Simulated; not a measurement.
# PdCl2Ag2, PBEsol with spin-orbit coupling: a self-consistent calculation at fixed positions

Program: an electronic-structure code (development build), plane waves with its own PAW datasets. The cell is a known structure type with other elements put in, at an estimated volume. It was generated, and needn't be a real material.

## Input

Lengths are in Å, energies in eV and positions fractional. Keys for the starting density, mixing and convergence are left out.

```yaml
crystal:
  lattice:
    - [0.0, 3.520039, 0.0]
    - [5.330589, 0.0, 0.0]
    - [2.665294, 1.76002, -5.791195]
  atoms:
    - { symbol: Pd, position: [0.0, 0.0, 0.0], spin: 1, spin_axis: [0.403, 0.26612, -0.87565] }
    - { symbol: Cl, position: [0.3627, 0.8627, 0.2746] }
    - { symbol: Cl, position: [0.6373, 0.1373, 0.7254] }
    - { symbol: Ag, position: [0.35758, 0.35758, 0.28484] }
    - { symbol: Ag, position: [0.64242, 0.64242, 0.71516] }
kpoints:
  mp_grid: { grid: [5, 4, 3], shift: [0.0, 0.0, 0.0] }
magnetization:
  noncollinear: true
  spin_orbit: true
scf:
  occupations: { method: fermi_dirac }
hamiltonian:
  pseudopotentials: { kind: paw_fr }
  xc: pbesol
basis:
  ecutwfc: 420
```

## Result

- Free energy: -24078.4319 eV per cell, -4815.6864 eV per atom (its zero depends on the PAW datasets)
- Energy extrapolated to zero smearing: -24078.3879 eV per cell
- Valence electrons: 70
- k-points at the start of the run: 31
- Spin: spinor wavefunctions, with every site's spin moment under 0.01 μB

Electrons near each atom are the smooth valence density's integral over a sphere (radii in Å: Pd 1.40, Cl 1.28, Ag 1.40). The spheres may overlap, only waves up to 11 Å⁻¹ are summed, and the values aren't ionic charges.

| Atom | Electrons |
|---|---|
| Pd 1 | 17.38 |
| Cl 2 | 6.27 |
| Cl 3 | 6.27 |
| Ag 4 | 17.81 |
| Ag 5 | 17.81 |

Long-wave Fourier components of the smooth valence density, as its integral over the cell times exp(-iG·r), in electrons:

| h k l | d, Å | Re | Im |
|---|---|---|---|
| 0 0 1 | 5.791 | 6.79 | 0.00 |
| 0 1 0 | 4.842 | 1.93 | 0.00 |
| 0 1 1 | 4.842 | 1.93 | 0.00 |
| 1 0 1 | 3.368 | -9.51 | 0.00 |
| 1 0 0 | 3.368 | -9.51 | 0.00 |
| 0 1 -1 | 3.127 | 29.1 | 0.00 |
| 0 1 2 | 3.127 | 29.1 | 0.00 |
| 1 1 1 | 2.937 | 29.7 | 0.00 |
| 1 -1 0 | 2.937 | 29.7 | 0.00 |
| 0 0 2 | 2.896 | -17.1 | 0.00 |
| 0 2 1 | 2.665 | 39.2 | 0.00 |
| 1 -1 1 | 2.620 | 6.31 | 0.00 |
| 1 1 2 | 2.620 | 6.31 | 0.00 |
| 1 1 0 | 2.620 | 6.30 | 0.00 |

This state isn't known to be the ground state.
